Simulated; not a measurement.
# Ca3FGe, BLYP: a self-consistent calculation at fixed positions

Program: an electronic-structure code (development build), plane waves with its own PAW datasets. The cell is a known structure type with other elements put in, then strained and with its atoms displaced. It was generated, and needn't be a real material.

## Input

Lengths are in Å, energies in eV and positions fractional. Keys for the starting density, mixing and convergence are left out.

```yaml
crystal:
  lattice:
    - [4.823061, -0.072976, -0.000511]
    - [-0.072976, 4.92694, -0.00227]
    - [-0.000511, -0.00227, 4.810473]
  atoms:
    - { symbol: Ca, position: [0.527871, 0.511493, 0.984874] }
    - { symbol: Ca, position: [0.987937, 0.482635, 0.479832] }
    - { symbol: Ca, position: [0.537434, 0.008958, 0.497274] }
    - { symbol: F, position: [0.507433, 0.479238, 0.48294] }
    - { symbol: Ge, position: [0.990068, 0.981672, 0.988046] }
kpoints:
  mp_grid: { grid: [4, 4, 4], shift: [0.0, 0.5, 0.0] }
magnetization:
  spin_polarized: false
scf:
  occupations: { method: fermi_dirac }
  lower_state_search: "off"
hamiltonian:
  pseudopotentials: { kind: paw }
  xc: blyp
basis:
  ecutwfc: 420
```

## Result

- Free energy: -10587.5092 eV per cell, -2117.5018 eV per atom (its zero depends on the PAW datasets)
- Energy extrapolated to zero smearing: -10587.4402 eV per cell
- Valence electrons: 51
- k-points at the start of the run: 32
- Spin: not polarised

Electrons near each atom are the smooth valence density's integral over a sphere (radii in Å: Ca 1.40, F 0.96, Ge 1.40). The spheres may overlap, only waves up to 11 Å⁻¹ are summed, and the values aren't ionic charges.

| Atom | Electrons |
|---|---|
| Ca 1 | 8.55 |
| Ca 2 | 8.53 |
| Ca 3 | 8.54 |
| F 4 | 6.74 |
| Ge 5 | 12.80 |

Long-wave Fourier components of the smooth valence density, as its integral over the cell times exp(-iG·r), in electrons:

| h k l | d, Å | Re | Im |
|---|---|---|---|
| 0 1 0 | 4.925 | -1.74 | -0.14 |
| 1 0 0 | 4.822 | -1.45 | 4.76 |
| 0 0 1 | 4.811 | -1.71 | -0.13 |
| 1 -1 0 | 3.498 | 9.96 | -0.91 |
| 0 1 -1 | 3.443 | 10.1 | 1.96 |
| 0 1 1 | 3.440 | 9.44 | 4.91 |
| 1 0 -1 | 3.406 | 9.88 | -0.59 |
| 1 0 1 | 3.405 | 9.80 | -0.32 |
| 1 1 0 | 3.395 | 9.92 | 1.46 |
| 1 -1 1 | 2.830 | 20.0 | 0.20 |
| 1 -1 -1 | 2.829 | 19.9 | -2.62 |
| 1 1 -1 | 2.775 | 19.1 | -2.00 |
| 1 1 1 | 2.773 | 19.0 | 0.68 |
| 0 2 0 | 2.463 | 26.8 | 3.01 |

This state isn't known to be the ground state.
